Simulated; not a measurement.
# Ba2Cu3Br2O4, PBE with spin-orbit coupling: a self-consistent calculation at fixed positions

Program: an electronic-structure code (development build), plane waves with its own PAW datasets. The cell is strained, with displaced atoms. It was generated, and needn't be a real material.

## Input

Lengths are in Å, energies in eV and positions fractional. Keys for the starting density, mixing and convergence are left out.

```yaml
crystal:
  lattice:
    - [0.053365, 5.52062, -0.083542]
    - [5.597357, 0.053365, 0.02935]
    - [2.786796, 2.896766, -7.282209]
  atoms:
    - { symbol: Ba, position: [0.398742, 0.394425, 0.256852] }
    - { symbol: Ba, position: [0.613363, 0.61274, 0.743603] }
    - { symbol: Cu, position: [0.530983, 0.986876, 0.983973] }
    - { symbol: Cu, position: [0.017346, 0.465535, 0.016322] }
    - { symbol: Cu, position: [0.016613, 0.996437, 0.985559] }
    - { symbol: Br, position: [0.733033, 0.234295, 0.533016] }
    - { symbol: Br, position: [0.274764, 0.755511, 0.505169] }
    - { symbol: O, position: [0.238796, 0.281303, 0.001278] }
    - { symbol: O, position: [0.257236, 0.722715, 0.005259] }
    - { symbol: O, position: [0.696805, 0.727651, 0.031116] }
    - { symbol: O, position: [0.744129, 0.236962, 0.01721] }
kpoints:
  mp_grid: { grid: [4, 4, 3], shift: [0.5, 0.5, 0.0] }
magnetization:
  noncollinear: true
  spin_orbit: true
scf:
  occupations: { method: fermi_dirac }
hamiltonian:
  pseudopotentials: { kind: paw_fr }
  xc: pbe
basis:
  ecutwfc: 420
```

## Result

- Free energy: -39625.1491 eV per cell, -3602.2863 eV per atom (its zero depends on the PAW datasets)
- Energy extrapolated to zero smearing: -39625.0602 eV per cell
- Valence electrons: 115
- k-points at the start of the run: 24
- Spin: spinor wavefunctions, with every site's spin moment under 0.01 μB

Electrons near each atom are the smooth valence density's integral over a sphere (radii in Å: Ba 1.40, Cu 1.40, Br 1.40, O 0.95). The spheres may overlap, only waves up to 11 Å⁻¹ are summed, and the values aren't ionic charges.

| Atom | Electrons |
|---|---|
| Ba 1 | 7.50 |
| Ba 2 | 7.44 |
| Cu 3 | 19.20 |
| Cu 4 | 19.86 |
| Cu 5 | 18.56 |
| Br 6 | 6.14 |
| Br 7 | 6.15 |
| O 8 | 5.82 |
| O 9 | 5.65 |
| O 10 | 5.73 |
| O 11 | 5.63 |

Long-wave Fourier components of the smooth valence density, as its integral over the cell times exp(-iG·r), in electrons:

| h k l | d, Å | Re | Im |
|---|---|---|---|
| 0 0 1 | 7.252 | 63.7 | 1.05 |
| 0 1 0 | 5.241 | 5.45 | -1.62 |
| 1 0 1 | 5.210 | 8.85 | -1.95 |
| 0 1 1 | 5.202 | 7.28 | 3.31 |
| 1 0 0 | 5.106 | 3.56 | -0.20 |
| 1 1 1 | 3.968 | -14.2 | 0.40 |
| 1 -1 0 | 3.892 | -12.9 | 11.4 |
| 1 0 2 | 3.692 | 23.9 | -4.19 |
| 0 1 -1 | 3.679 | 18.8 | -6.72 |
| 0 1 2 | 3.639 | 20.5 | 7.28 |
| 0 0 2 | 3.626 | 63.2 | -2.42 |
| 1 0 -1 | 3.583 | 20.6 | 0.66 |
| 1 1 2 | 3.502 | -10.5 | 0.17 |
| 1 -1 1 | 3.471 | -6.82 | 10.4 |

A later search on this cell and these settings reached a state 5.3 meV per atom lower, so the state above isn't the ground state.
